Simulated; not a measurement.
# CdNi3Zn, r2SCAN: a self-consistent calculation at fixed positions

Program: an electronic-structure code (development build), plane waves with its own PAW datasets. The cell is a known structure type with other elements put in, then strained and with its atoms displaced. It was generated, and needn't be a real material.

## Input

Lengths are in Å, energies in eV and positions fractional. Keys for the starting density, mixing and convergence are left out.

```yaml
crystal:
  lattice:
    - [3.905907, -0.015951, -0.071785]
    - [-0.015951, 3.935209, 0.038152]
    - [-0.071785, 0.038152, 3.99498]
  atoms:
    - { symbol: Cd, position: [0.999555, 0.993467, 0.995317] }
    - { symbol: Ni, position: [0.004593, 0.505532, 0.491679] }
    - { symbol: Ni, position: [0.494861, 0.99082, 0.49157] }
    - { symbol: Ni, position: [0.496499, 0.481261, 0.002848] }
    - { symbol: Zn, position: [0.508142, 0.516244, 0.497784] }
kpoints:
  mp_grid: { grid: [5, 5, 5], shift: [0.0, 0.5, 0.5] }
magnetization:
  spin_polarized: false
scf:
  occupations: { method: fermi_dirac }
  lower_state_search: "off"
hamiltonian:
  pseudopotentials: { kind: paw }
  xc: r2scan
basis:
  ecutwfc: 500
```

## Result

- Free energy: -29123.8582 eV per cell, -5824.7716 eV per atom (its zero depends on the PAW datasets)
- Energy extrapolated to zero smearing: -29123.8229 eV per cell
- Valence electrons: 86
- k-points at the start of the run: 63
- Spin: not polarised

Electrons near each atom are the smooth valence density's integral over a sphere (radii in Å: Cd 1.40, Ni 1.38, Zn 1.40). The spheres may overlap, only waves up to 11 Å⁻¹ are summed, and the values aren't ionic charges.

| Atom | Electrons |
|---|---|
| Cd 1 | 18.82 |
| Ni 2 | 18.33 |
| Ni 3 | 18.34 |
| Ni 4 | 18.20 |
| Zn 5 | 14.43 |

Long-wave Fourier components of the smooth valence density, as its integral over the cell times exp(-iG·r), in electrons:

| h k l | d, Å | Re | Im |
|---|---|---|---|
| 0 0 1 | 3.992 | -9.17 | -1.56 |
| 0 1 0 | 3.935 | -9.05 | 1.25 |
| 1 0 0 | 3.904 | -9.14 | -0.73 |
| 1 0 -1 | 2.843 | 7.89 | -0.61 |
| 0 1 1 | 2.829 | 7.91 | -2.38 |
| 1 -1 0 | 2.782 | 7.61 | -1.07 |
| 0 1 -1 | 2.776 | 7.70 | -3.78 |
| 1 1 0 | 2.761 | 7.48 | 0.80 |
| 1 0 1 | 2.742 | 7.54 | 0.86 |
| 1 -1 -1 | 2.326 | 39.0 | -3.39 |
| 1 1 -1 | 2.284 | 38.4 | 2.25 |
| 1 1 1 | 2.258 | 38.0 | 4.66 |
| 1 -1 1 | 2.241 | 37.9 | -0.87 |
| 0 0 2 | 1.996 | 46.9 | 2.55 |

This state isn't known to be the ground state.
